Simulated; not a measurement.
# Hg2In4S8, r2SCAN: a self-consistent calculation at fixed positions

Program: an electronic-structure code (development build), plane waves with its own PAW datasets. The cell matches entry 9012324 of the Crystallography Open Database, at 0.970 times its volume per atom.

## Input

Lengths are in Å, energies in eV and positions fractional. Keys for the starting density, mixing and convergence are left out.

```yaml
crystal:
  lattice:
    - [0.0, 5.351515, 5.351515]
    - [5.351515, 0.0, 5.351515]
    - [5.351515, 5.351515, 0.0]
  atoms:
    - { symbol: Hg, position: [0.0, 0.0, 0.0] }
    - { symbol: Hg, position: [0.25, 0.25, 0.25] }
    - { symbol: In, position: [0.625, 0.625, 0.625] }
    - { symbol: In, position: [0.125, 0.625, 0.625] }
    - { symbol: In, position: [0.625, 0.625, 0.125] }
    - { symbol: In, position: [0.625, 0.125, 0.625] }
    - { symbol: S, position: [0.388, 0.388, 0.388] }
    - { symbol: S, position: [0.414, 0.862, 0.862] }
    - { symbol: S, position: [0.388, 0.388, 0.836] }
    - { symbol: S, position: [0.862, 0.414, 0.862] }
    - { symbol: S, position: [0.836, 0.388, 0.388] }
    - { symbol: S, position: [0.862, 0.862, 0.862] }
    - { symbol: S, position: [0.388, 0.836, 0.388] }
    - { symbol: S, position: [0.862, 0.862, 0.414] }
kpoints:
  mp_grid: { grid: [3, 3, 3], shift: [0.0, 0.0, 0.0] }
magnetization:
  spin_polarized: false
scf:
  occupations: { method: fermi_dirac, width: 0.035 }
  lower_state_search: "off"
hamiltonian:
  pseudopotentials: { kind: paw }
  xc: r2scan
basis:
  ecutwfc: 500
```

## Result

- Free energy: -57357.7393 eV per cell, -4096.9814 eV per atom (its zero depends on the PAW datasets)
- Energy extrapolated to zero smearing: -57357.7393 eV per cell
- Valence electrons: 140
- k-points at the start of the run: 4
- Spin: not polarised

Electrons near each atom are the smooth valence density's integral over a sphere (radii in Å: Hg 1.40, In 1.40, S 1.32). The spheres may overlap, only waves up to 11 Å⁻¹ are summed, and the values aren't ionic charges.

| Atom | Electrons |
|---|---|
| Hg 1 | 18.57 |
| Hg 2 | 18.57 |
| In 3 | 11.54 |
| In 4 | 11.54 |
| In 5 | 11.54 |
| In 6 | 11.54 |
| S 7 | 5.46 |
| S 8 | 5.46 |
| S 9 | 5.46 |
| S 10 | 5.46 |
| S 11 | 5.46 |
| S 12 | 5.46 |
| S 13 | 5.46 |
| S 14 | 5.46 |

Long-wave Fourier components of the smooth valence density, as its integral over the cell times exp(-iG·r), in electrons:

| h k l | d, Å | Re | Im |
|---|---|---|---|
| 0 0 1 | 6.179 | -1.46 | 1.46 |
| 0 1 0 | 6.179 | -1.46 | 1.46 |
| 1 0 0 | 6.179 | -1.46 | 1.46 |
| 1 1 1 | 6.179 | -1.46 | -1.46 |
| 0 1 -1 | 3.784 | 30.0 | 0.00 |
| 1 0 -1 | 3.784 | 30.0 | 0.00 |
| 1 1 2 | 3.784 | 30.0 | 0.00 |
| 1 -1 0 | 3.784 | 30.0 | 0.00 |
| 1 2 1 | 3.784 | 30.0 | 0.00 |
| 2 1 1 | 3.784 | 30.0 | 0.00 |
| 0 1 2 | 3.227 | 23.8 | 23.8 |
| 0 2 1 | 3.227 | 23.8 | 23.8 |
| 1 0 2 | 3.227 | 23.8 | 23.8 |
| 1 1 -1 | 3.227 | 23.8 | -23.8 |

This state isn't known to be the ground state.
